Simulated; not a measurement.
# YPd2Sn, HSE06: a self-consistent calculation at fixed positions

Program: an electronic-structure code (development build), plane waves with its own PAW datasets. The cell is strained, with displaced atoms. It was generated, and needn't be a real material.

## Input

Lengths are in Å, energies in eV and positions fractional. Keys for the starting density, mixing and convergence are left out.

```yaml
crystal:
  lattice:
    - [-0.036021, 3.325204, 3.321984]
    - [3.302471, -0.018887, 3.30485]
    - [3.292612, 3.298211, -0.009028]
  atoms:
    - { symbol: "Y", position: [0.502376, 0.516652, 0.50223] }
    - { symbol: Pd, position: [0.252444, 0.251288, 0.258997] }
    - { symbol: Pd, position: [0.713014, 0.731845, 0.787709] }
    - { symbol: Sn, position: [0.978594, 0.997739, 0.01894] }
kpoints:
  mp_grid: { grid: [3, 3, 3], shift: [0, 0, 0] }
magnetization:
  spin_polarized: false
scf:
  occupations: { method: methfessel_paxton, width: 0.0332 }
hamiltonian:
  pseudopotentials: { kind: paw }
  xc: hse06
basis:
  ecutwfc: 420
```

## Result

The hybrid ran on the mesh above. Its free energy and density were then corrected to a 5×5×5 mesh, by adding the change that a PBE run showed between the two meshes.

- Free energy: -23833.9410 eV per cell, -5958.4853 eV per atom (its zero depends on the PAW datasets)
- Valence electrons: 61
- k-points at the start of the run: 14
- Spin: not polarised

Electrons near each atom are the smooth valence density's integral over a sphere (radii in Å: Y 1.40, Pd 1.40, Sn 1.40). The spheres may overlap, only waves up to 11 Å⁻¹ are summed, and the values aren't ionic charges.

| Atom | Electrons |
|---|---|
| Y 1 | 9.01 |
| Pd 2 | 17.47 |
| Pd 3 | 17.48 |
| Sn 4 | 12.39 |

Long-wave Fourier components of the smooth valence density, as the integral over the cell of the density times exp(-iG·r), in electrons:

| h k l | d, Å | Re | Im |
|---|---|---|---|
| 1 0 0 | 3.862 | -0.37 | 1.05 |
| 0 1 0 | 3.836 | 1.47 | 0.76 |
| 0 0 1 | 3.821 | 5.50 | -1.44 |
| 1 1 1 | 3.807 | 5.77 | 1.22 |
| 1 0 1 | 3.321 | -10.5 | 0.94 |
| 1 1 0 | 3.318 | -9.92 | -3.39 |
| 0 1 1 | 3.315 | -10.5 | 0.74 |
| 1 -1 0 | 2.363 | 28.6 | 2.12 |
| 1 0 -1 | 2.354 | 27.4 | 6.15 |
| 2 1 1 | 2.350 | 27.8 | 2.70 |
| 0 1 -1 | 2.344 | 27.8 | 4.12 |
| 1 2 1 | 2.336 | 27.9 | 0.64 |
| 1 1 2 | 2.330 | 28.0 | -3.50 |
| 2 0 1 | 2.013 | 4.65 | 1.06 |

This state isn't known to be the ground state.
